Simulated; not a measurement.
# Pb2Br2F2, Hartree-Fock: a self-consistent calculation at fixed positions

Program: an electronic-structure code (development build), plane waves with its own PAW datasets. The cell is strained, with displaced atoms. It was generated, and needn't be a real material.

## Input

Lengths are in Å, energies in eV and positions fractional. Keys for the starting density, mixing and convergence are left out.

```yaml
crystal:
  lattice:
    - [3.938569, -0.08018, 0.169723]
    - [-0.08018, 4.117941, -0.00538]
    - [0.308181, -0.009769, 7.893573]
  atoms:
    - { symbol: Pb, position: [0.052531, 0.472983, 0.212076] }
    - { symbol: Pb, position: [0.44977, 0.071083, 0.777925] }
    - { symbol: Br, position: [0.000397, 0.478558, 0.662125] }
    - { symbol: Br, position: [0.439265, 0.001317, 0.371819] }
    - { symbol: F, position: [0.504292, 0.479605, 0.035972] }
    - { symbol: F, position: [0.949608, 0.018177, 0.998106] }
kpoints:
  mp_grid: { grid: [3, 3, 2], shift: [0, 0, 0] }
magnetization:
  spin_polarized: false
scf:
  occupations: { method: fermi_dirac, width: 0.0512 }
hamiltonian:
  pseudopotentials: { kind: paw }
  xc: hf
basis:
  ecutwfc: 420
```

## Result

The hybrid ran on the mesh above. Its free energy and density were then corrected to a 5×5×3 mesh, by adding the change that a PBE run showed between the two meshes.

- Free energy: -30633.4900 eV per cell, -5105.5817 eV per atom (its zero depends on the PAW datasets)
- Valence electrons: 56
- k-points at the start of the run: 10
- Spin: not polarised

Electrons near each atom are the smooth valence density's integral over a sphere (radii in Å: Pb 1.40, Br 1.40, F 0.96). The spheres may overlap, only waves up to 11 Å⁻¹ are summed, and the values aren't ionic charges.

| Atom | Electrons |
|---|---|
| Pb 1 | 11.75 |
| Pb 2 | 11.73 |
| Br 3 | 6.28 |
| Br 4 | 6.25 |
| F 5 | 6.84 |
| F 6 | 6.81 |

Long-wave Fourier components of the smooth valence density, as its integral over the cell times exp(-iG·r), in electrons:

| h k l | d, Å | Re | Im |
|---|---|---|---|
| 0 0 1 | 7.873 | 11.1 | -0.55 |
| 0 1 0 | 4.115 | -0.66 | -7.81 |
| 0 0 2 | 3.937 | -7.15 | -3.08 |
| 1 0 0 | 3.927 | 0.00 | -5.21 |
| 0 1 -1 | 3.647 | -3.66 | -13.6 |
| 0 1 1 | 3.647 | 1.39 | 9.44 |
| 1 0 1 | 3.635 | -0.23 | -6.88 |
| 1 0 -1 | 3.404 | 1.72 | 10.6 |
| 1 0 2 | 2.901 | 0.25 | -1.78 |
| 1 -1 0 | 2.899 | -6.41 | -0.74 |
| 0 1 -2 | 2.845 | 2.01 | -9.91 |
| 0 1 2 | 2.845 | 1.74 | 15.5 |
| 1 1 0 | 2.786 | -7.92 | 2.28 |
| 1 -1 1 | 2.776 | 17.2 | 1.26 |

This state isn't known to be the ground state.
